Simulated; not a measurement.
# Mg3Pt2Si2, r2SCAN: a self-consistent calculation at fixed positions

Program: an electronic-structure code (development build), plane waves with its own PAW datasets. The cell is a crystal's, with a point defect. It was generated, and needn't be a real material.

## Input

Lengths are in Å, energies in eV and positions fractional. Keys for the starting density, mixing and convergence are left out.

```yaml
crystal:
  lattice:
    - [2.153901, 3.738301, -0.002037]
    - [-2.14042, 3.730518, 0.006204]
    - [-0.016548, 0.00483, 8.671787]
  atoms:
    - { symbol: Mg, position: [0.393876, 0.216287, 0.581087] }
    - { symbol: Mg, position: [0.688252, 0.686821, 0.121068] }
    - { symbol: Mg, position: [0.673071, 0.699019, 0.400544] }
    - { symbol: Pt, position: [0.370161, 0.328185, 0.203423] }
    - { symbol: Pt, position: [0.634607, 0.681173, 0.76322] }
    - { symbol: Si, position: [0.013841, 0.044824, 0.263273] }
    - { symbol: Si, position: [0.020381, 0.952795, 0.766401] }
kpoints:
  mp_grid: { grid: [5, 5, 2], shift: [0.0, 0.5, 0.0] }
magnetization:
  spin_polarized: false
scf:
  occupations: { method: fermi_dirac }
  lower_state_search: "off"
hamiltonian:
  pseudopotentials: { kind: paw }
  xc: r2scan
basis:
  ecutwfc: 500
```

## Result

- Free energy: -32132.0115 eV per cell, -4590.2874 eV per atom (its zero depends on the PAW datasets)
- Energy extrapolated to zero smearing: -32131.9683 eV per cell
- Valence electrons: 74
- k-points at the start of the run: 26
- Spin: not polarised

Electrons near each atom are the smooth valence density's integral over a sphere (radii in Å: Mg 1.40, Pt 1.40, Si 1.40). The spheres may overlap, only waves up to 11 Å⁻¹ are summed, and the values aren't ionic charges.

| Atom | Electrons |
|---|---|
| Mg 1 | 8.98 |
| Mg 2 | 9.28 |
| Mg 3 | 9.09 |
| Pt 4 | 17.23 |
| Pt 5 | 17.10 |
| Si 6 | 3.49 |
| Si 7 | 3.32 |

Long-wave Fourier components of the smooth valence density, as its integral over the cell times exp(-iG·r), in electrons:

| h k l | d, Å | Re | Im |
|---|---|---|---|
| 0 0 1 | 8.672 | -2.62 | -6.74 |
| 0 0 2 | 4.336 | -22.6 | -12.0 |
| 1 1 0 | 3.734 | -22.9 | -6.04 |
| 1 0 0 | 3.729 | -26.7 | 9.08 |
| 0 1 0 | 3.717 | -11.9 | 7.21 |
| 1 1 1 | 3.431 | 16.1 | 1.69 |
| 1 0 -1 | 3.429 | 9.34 | 0.82 |
| 1 1 -1 | 3.429 | -8.40 | -3.81 |
| 1 0 1 | 3.422 | -3.76 | 2.75 |
| 0 1 1 | 3.421 | -13.3 | 7.94 |
| 0 1 -1 | 3.412 | 5.92 | -1.12 |
| 0 0 3 | 2.891 | -13.3 | -8.25 |
| 1 1 2 | 2.831 | 11.2 | 8.13 |
| 1 0 -2 | 2.831 | 15.3 | -8.44 |

This state isn't known to be the ground state.
